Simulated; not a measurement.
# LuIn3Mo2Te2Co2, PBE: a self-consistent calculation at fixed positions

Program: an electronic-structure code (development build), plane waves with its own PAW datasets. The cell is a stack of two films. It was generated, and needn't be a real material.

## Input

Lengths are in Å, energies in eV and positions fractional. Keys for the starting density, mixing and convergence are left out.

```yaml
crystal:
  lattice:
    - [4.715612, -0.094431, -0.006059]
    - [0.096311, -4.793871, -0.022006]
    - [-0.018081, 0.06439, 14.064797]
  atoms:
    - { symbol: Lu, position: [0.907254, 0.6321, 0.072964] }
    - { symbol: In, position: [0.50656, 0.590158, 0.216729] }
    - { symbol: In, position: [0.988569, 0.165138, 0.197057] }
    - { symbol: In, position: [0.46241, 0.126508, 0.061075] }
    - { symbol: Mo, position: [0.66702, 0.480566, 0.437699] }
    - { symbol: Mo, position: [0.147457, 0.951026, 0.358147] }
    - { symbol: Te, position: [0.66788, 0.472467, 0.763267] }
    - { symbol: Te, position: [0.145747, 0.992386, 0.726571] }
    - { symbol: Co, position: [0.127058, 0.478948, 0.916776] }
    - { symbol: Co, position: [0.628406, 0.986123, 0.538059] }
kpoints:
  mp_grid: { grid: [4, 4, 2], shift: [0.5, 0.5, 0.5] }
magnetization:
  spin_polarized: false
scf:
  occupations: { method: fermi_dirac }
  lower_state_search: "off"
hamiltonian:
  pseudopotentials: { kind: paw }
  xc: pbe
basis:
  ecutwfc: 420
```

## Result

- Free energy: -65635.9430 eV per cell, -6563.5943 eV per atom (its zero depends on the PAW datasets)
- Energy extrapolated to zero smearing: -65635.6274 eV per cell
- Valence electrons: 158
- k-points at the start of the run: 16
- Spin: not polarised

Electrons near each atom are the smooth valence density's integral over a sphere (radii in Å: Lu 1.40, In 1.40, Mo 1.40, Te 1.40, Co 1.39). The spheres may overlap, only waves up to 11 Å⁻¹ are summed, and the values aren't ionic charges.

| Atom | Electrons |
|---|---|
| Lu 1 | 22.99 |
| In 2 | 11.47 |
| In 3 | 11.66 |
| In 4 | 11.43 |
| Mo 5 | 12.02 |
| Mo 6 | 12.12 |
| Te 7 | 13.83 |
| Te 8 | 13.84 |
| Co 9 | 16.07 |
| Co 10 | 15.94 |

Long-wave Fourier components of the smooth valence density, as its integral over the cell times exp(-iG·r), in electrons:

| h k l | d, Å | Re | Im |
|---|---|---|---|
| 0 0 1 | 14.064 | 16.5 | -12.3 |
| 0 0 2 | 7.032 | 3.26 | -12.4 |
| 0 1 0 | 4.791 | -10.6 | 4.65 |
| 1 0 0 | 4.713 | 10.4 | 12.0 |
| 0 0 3 | 4.688 | -9.68 | -29.4 |
| 0 1 -1 | 4.548 | -37.9 | 1.89 |
| 0 1 1 | 4.522 | -27.1 | 0.80 |
| 1 0 -1 | 4.472 | 21.6 | -9.29 |
| 1 0 1 | 4.465 | 29.5 | -14.3 |
| 0 1 -2 | 3.976 | -7.74 | 21.0 |
| 0 1 2 | 3.943 | 1.51 | -9.16 |
| 1 0 -2 | 3.919 | -23.0 | 10.9 |
| 1 0 2 | 3.911 | 13.6 | 17.9 |
| 0 0 4 | 3.516 | 15.1 | -3.55 |

This state isn't known to be the ground state.
